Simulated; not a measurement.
# Sc6Os2C8, PBE: a self-consistent calculation at fixed positions

Program: an electronic-structure code (development build), plane waves with its own PAW datasets. The cell is a slab in vacuum. It was generated, and needn't be a real material.

## Input

Lengths are in Å, energies in eV and positions fractional. Keys for the starting density, mixing and convergence are left out.

```yaml
crystal:
  lattice:
    - [7.041781, 0.0, 0.0]
    - [0.235353, 8.237064, 0.0]
    - [0.0, 0.0, 10.948165]
  atoms:
    - { symbol: Sc, position: [0.97412, 0.058828, 0.050023] }
    - { symbol: Sc, position: [0.851802, 0.719589, 0.211593] }
    - { symbol: Sc, position: [0.165431, 0.209142, 0.295763] }
    - { symbol: Sc, position: [0.528524, 0.224188, 0.127923] }
    - { symbol: Sc, position: [0.287941, 0.552381, 0.125301] }
    - { symbol: Sc, position: [0.431935, 0.874011, 0.280596] }
    - { symbol: Os, position: [0.800176, 0.023191, 0.288238] }
    - { symbol: Os, position: [0.91373, 0.373107, 0.123885] }
    - { symbol: C, position: [0.095407, 0.936926, 0.245644] }
    - { symbol: C, position: [0.539075, 0.607832, 0.275652] }
    - { symbol: C, position: [0.60534, 0.498566, 0.175154] }
    - { symbol: C, position: [0.157231, 0.836002, 0.140377] }
    - { symbol: C, position: [0.643874, 0.928604, 0.125046] }
    - { symbol: C, position: [0.205723, 0.258809, 0.099036] }
    - { symbol: C, position: [0.055123, 0.484764, 0.291412] }
    - { symbol: C, position: [0.743582, 0.814581, 0.017401] }
kpoints:
  mp_grid: { grid: [3, 3, 1], shift: [0.5, 0.5, 0.0] }
magnetization:
  spin_polarized: false
scf:
  occupations: { method: fermi_dirac, width: 0.0671 }
  lower_state_search: "off"
hamiltonian:
  pseudopotentials: { kind: paw }
  xc: pbe
basis:
  ecutwfc: 420
```

## Result

- Free energy: -37576.5033 eV per cell, -2348.5315 eV per atom (its zero depends on the PAW datasets)
- Energy extrapolated to zero smearing: -37576.3912 eV per cell
- Valence electrons: 130
- k-points at the start of the run: 5
- Spin: not polarised

Electrons near each atom are the smooth valence density's integral over a sphere (radii in Å: Sc 1.40, Os 1.40, C 1.06). The spheres may overlap, only waves up to 11 Å⁻¹ are summed, and the values aren't ionic charges.

| Atom | Electrons |
|---|---|
| Sc 1 | 9.53 |
| Sc 2 | 9.64 |
| Sc 3 | 9.62 |
| Sc 4 | 9.49 |
| Sc 5 | 9.47 |
| Sc 6 | 9.56 |
| Os 7 | 14.70 |
| Os 8 | 14.62 |
| C 9 | 3.91 |
| C 10 | 3.76 |
| C 11 | 3.81 |
| C 12 | 3.82 |
| C 13 | 3.68 |
| C 14 | 3.59 |
| C 15 | 3.35 |
| C 16 | 3.41 |

Long-wave Fourier components of the smooth valence density, as its integral over the cell times exp(-iG·r), in electrons:

| h k l | d, Å | Re | Im |
|---|---|---|---|
| 0 0 1 | 10.948 | 41.6 | -97.2 |
| 0 1 0 | 8.237 | 12.8 | -7.60 |
| 1 0 0 | 7.039 | 17.0 | 10.4 |
| 0 1 1 | 6.582 | -7.83 | -16.4 |
| 0 1 -1 | 6.582 | -1.85 | 1.34 |
| 1 0 1 | 5.921 | 15.0 | -4.95 |
| 1 0 -1 | 5.921 | 2.18 | 14.2 |
| 0 0 2 | 5.474 | -36.8 | -37.5 |
| 1 1 0 | 5.428 | -2.72 | 0.28 |
| 1 -1 0 | 5.277 | 8.12 | 21.0 |
| 1 1 1 | 4.863 | 3.58 | 6.50 |
| 1 1 -1 | 4.863 | 4.28 | -1.33 |
| 1 -1 1 | 4.754 | 15.5 | -1.31 |
| 1 -1 -1 | 4.754 | -12.6 | 5.51 |

This state isn't known to be the ground state.
